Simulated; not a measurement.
# Cs2Ag6Se4, r2SCAN with spin-orbit coupling: a self-consistent calculation at fixed positions

Program: an electronic-structure code (development build), plane waves with its own PAW datasets. The cell matches entry 1509996 of the Crystallography Open Database, at 1.000 times its volume per atom.

## Input

Lengths are in Å, energies in eV and positions fractional. Keys for the starting density, mixing and convergence are left out.

```yaml
crystal:
  lattice:
    - [0.0, 4.440823, 0.0]
    - [8.370666, -2.220411, 0.0]
    - [3.49726, 0.0, -8.397495]
  atoms:
    - { symbol: Cs, position: [0.1369, 0.2738, 0.9542] }
    - { symbol: Cs, position: [0.8631, 0.7262, 0.0458] }
    - { symbol: Ag, position: [0.5903, 0.1806, 0.3615] }
    - { symbol: Ag, position: [0.4097, 0.8194, 0.6385] }
    - { symbol: Se, position: [0.522, 0.044, 0.7704] }
    - { symbol: Se, position: [0.478, 0.956, 0.2296] }
    - { symbol: Ag, position: [0.0566, 0.1132, 0.6005] }
    - { symbol: Ag, position: [0.9434, 0.8868, 0.3995] }
    - { symbol: Se, position: [0.1945, 0.389, 0.3152] }
    - { symbol: Se, position: [0.8055, 0.611, 0.6848] }
    - { symbol: Ag, position: [0.6891, 0.3782, 0.5585] }
    - { symbol: Ag, position: [0.3109, 0.6218, 0.4415] }
kpoints:
  mp_grid: { grid: [4, 3, 2], shift: [0.5, 0.5, 0.0] }
magnetization:
  noncollinear: true
  spin_orbit: true
scf:
  occupations: { method: gaussian, width: 0.0161 }
hamiltonian:
  pseudopotentials: { kind: paw_fr }
  xc: r2scan
basis:
  ecutwfc: 500
```

## Result

- Free energy: -78829.5910 eV per cell, -6569.1326 eV per atom (its zero depends on the PAW datasets)
- Energy extrapolated to zero smearing: -78829.5910 eV per cell
- Valence electrons: 196
- k-points at the start of the run: 12
- Spin: spinor wavefunctions, with every site's spin moment under 0.01 μB

Electrons near each atom are the smooth valence density's integral over a sphere (radii in Å: Cs 1.40, Ag 1.40, Se 1.40). The spheres may overlap, only waves up to 11 Å⁻¹ are summed, and the values aren't ionic charges.

| Atom | Electrons |
|---|---|
| Cs 1 | 6.70 |
| Cs 2 | 6.70 |
| Ag 3 | 18.04 |
| Ag 4 | 18.04 |
| Se 5 | 15.08 |
| Se 6 | 15.08 |
| Ag 7 | 18.06 |
| Ag 8 | 18.06 |
| Se 9 | 15.02 |
| Se 10 | 15.02 |
| Ag 11 | 18.04 |
| Ag 12 | 18.04 |

Long-wave Fourier components of the smooth valence density, as its integral over the cell times exp(-iG·r), in electrons:

| h k l | d, Å | Re | Im |
|---|---|---|---|
| 0 0 1 | 8.398 | -79.1 | 0.00 |
| 0 1 0 | 7.727 | 20.0 | 0.00 |
| 0 1 1 | 7.240 | -4.15 | 0.00 |
| 0 1 -1 | 4.835 | 10.8 | 0.00 |
| 0 1 2 | 4.482 | -9.92 | 0.00 |
| 1 0 0 | 4.268 | -19.0 | 0.00 |
| 1 -1 0 | 4.268 | -19.0 | 0.00 |
| 0 0 2 | 4.199 | -8.20 | 0.00 |
| 0 2 1 | 4.171 | 25.0 | 0.00 |
| 1 0 1 | 3.979 | -11.9 | 0.00 |
| 1 -1 -1 | 3.979 | -11.9 | 0.00 |
| 0 2 0 | 3.864 | 3.95 | 0.00 |
| 1 0 -1 | 3.651 | 17.2 | 0.00 |
| 1 -1 1 | 3.651 | 17.2 | 0.00 |

This state isn't known to be the ground state.
